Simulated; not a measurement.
# SeP, r2SCAN: a self-consistent calculation at fixed positions

Program: an electronic-structure code (development build), plane waves with its own PAW datasets. The cell is a known structure type with other elements put in, then strained and with its atoms displaced. It was generated, and needn't be a real material.

## Input

Lengths are in Å, energies in eV and positions fractional. Keys for the starting density, mixing and convergence are left out.

```yaml
crystal:
  lattice:
    - [0.03008, 2.871058, 2.860225]
    - [2.790818, 0.031281, 2.859024]
    - [2.856629, 2.935668, -0.034529]
  atoms:
    - { symbol: Se, position: [0.030101, 0.886986, 0.042809] }
    - { symbol: P, position: [0.581649, 0.424816, 0.457348] }
kpoints:
  mp_grid: { grid: [6, 6, 5], shift: [0.0, 0.5, 0.0] }
magnetization:
  spin_polarized: false
scf:
  occupations: { method: fermi_dirac }
  lower_state_search: "off"
hamiltonian:
  pseudopotentials: { kind: paw }
  xc: r2scan
basis:
  ecutwfc: 500
```

## Result

- Free energy: -6236.1733 eV per cell, -3118.0867 eV per atom (its zero depends on the PAW datasets)
- Energy extrapolated to zero smearing: -6236.1505 eV per cell
- Valence electrons: 21
- k-points at the start of the run: 90
- Spin: not polarised

Electrons near each atom are the smooth valence density's integral over a sphere (radii in Å: Se 1.40, P 1.39). The spheres may overlap, only waves up to 11 Å⁻¹ are summed, and the values aren't ionic charges.

| Atom | Electrons |
|---|---|
| Se 1 | 14.74 |
| P 2 | 3.99 |

Long-wave Fourier components of the smooth valence density, as the integral over the cell of the density times exp(-iG·r), in electrons:

| h k l | d, Å | Re | Im |
|---|---|---|---|
| 0 0 1 | 3.363 | 9.15 | -3.60 |
| 1 1 1 | 3.309 | 9.13 | 2.40 |
| 1 0 0 | 3.263 | 9.45 | -1.18 |
| 0 1 0 | 3.260 | 6.87 | 6.50 |
| 1 0 1 | 2.886 | 10.9 | -5.01 |
| 1 1 0 | 2.877 | 10.6 | 5.20 |
| 0 1 1 | 2.807 | 10.4 | 5.35 |
| 0 1 -1 | 2.049 | 4.76 | 6.67 |
| 1 1 2 | 2.047 | 8.21 | 0.02 |
| 2 1 1 | 2.026 | 8.16 | 0.41 |
| 1 0 -1 | 2.022 | 8.03 | 0.42 |
| 1 2 1 | 1.997 | 4.67 | 6.56 |
| 1 -1 0 | 1.980 | 4.92 | -6.22 |
| 1 0 2 | 1.760 | 5.04 | -4.54 |

This state isn't known to be the ground state.
